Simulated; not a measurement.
# K2OsBr6, PBE: a self-consistent calculation at fixed positions

Program: an electronic-structure code (development build), plane waves with its own PAW datasets. The cell matches entry 1011312 of the Crystallography Open Database, at 1.024 times its volume per atom.

## Input

Lengths are in Å, energies in eV and positions fractional. Keys for the starting density, mixing and convergence are left out.

```yaml
crystal:
  lattice:
    - [0.0, 5.189974, 5.189974]
    - [5.189974, 0.0, 5.189974]
    - [5.189974, 5.189974, 0.0]
  atoms:
    - { symbol: K, position: [0.25, 0.25, 0.25] }
    - { symbol: K, position: [0.75, 0.75, 0.75] }
    - { symbol: Os, position: [0.0, 0.0, 0.0] }
    - { symbol: Br, position: [0.756, 0.244, 0.244] }
    - { symbol: Br, position: [0.244, 0.756, 0.244] }
    - { symbol: Br, position: [0.244, 0.756, 0.756] }
    - { symbol: Br, position: [0.756, 0.244, 0.756] }
    - { symbol: Br, position: [0.244, 0.244, 0.756] }
    - { symbol: Br, position: [0.756, 0.756, 0.244] }
kpoints:
  mp_grid: { grid: [3, 3, 3], shift: [0.0, 0.0, 0.0] }
magnetization:
  spin_polarized: false
scf:
  occupations: { method: fermi_dirac }
  lower_state_search: "off"
hamiltonian:
  pseudopotentials: { kind: paw }
  xc: pbe
basis:
  ecutwfc: 420
```

## Result

- Free energy: -31167.0754 eV per cell, -3463.0084 eV per atom (its zero depends on the PAW datasets)
- Energy extrapolated to zero smearing: -31166.9442 eV per cell
- Valence electrons: 76
- k-points at the start of the run: 4
- Spin: not polarised

Electrons near each atom are the smooth valence density's integral over a sphere (radii in Å: K 1.40, Os 1.40, Br 1.40). The spheres may overlap, only waves up to 11 Å⁻¹ are summed, and the values aren't ionic charges.

| Atom | Electrons |
|---|---|
| K 1 | 7.78 |
| K 2 | 7.78 |
| Os 3 | 14.63 |
| Br 4 | 6.08 |
| Br 5 | 6.08 |
| Br 6 | 6.08 |
| Br 7 | 6.08 |
| Br 8 | 6.08 |
| Br 9 | 6.08 |

Long-wave Fourier components of the smooth valence density, as its integral over the cell times exp(-iG·r), in electrons:

| h k l | d, Å | Re | Im |
|---|---|---|---|
| 0 0 1 | 5.993 | 14.9 | 0.00 |
| 0 1 0 | 5.993 | 14.9 | 0.00 |
| 1 0 0 | 5.993 | 14.9 | 0.00 |
| 1 1 1 | 5.993 | 14.9 | 0.00 |
| 0 1 1 | 5.190 | 9.29 | 0.00 |
| 1 0 1 | 5.190 | 9.29 | 0.00 |
| 1 1 0 | 5.190 | 9.29 | 0.00 |
| 1 2 1 | 3.670 | 14.5 | 0.00 |
| 2 1 1 | 3.670 | 14.5 | 0.00 |
| 0 1 -1 | 3.670 | 14.5 | 0.00 |
| 1 0 -1 | 3.670 | 14.5 | 0.00 |
| 1 1 2 | 3.670 | 14.5 | 0.00 |
| 1 -1 0 | 3.670 | 14.5 | 0.00 |
| 0 2 1 | 3.130 | 9.15 | 0.00 |

This state isn't known to be the ground state.
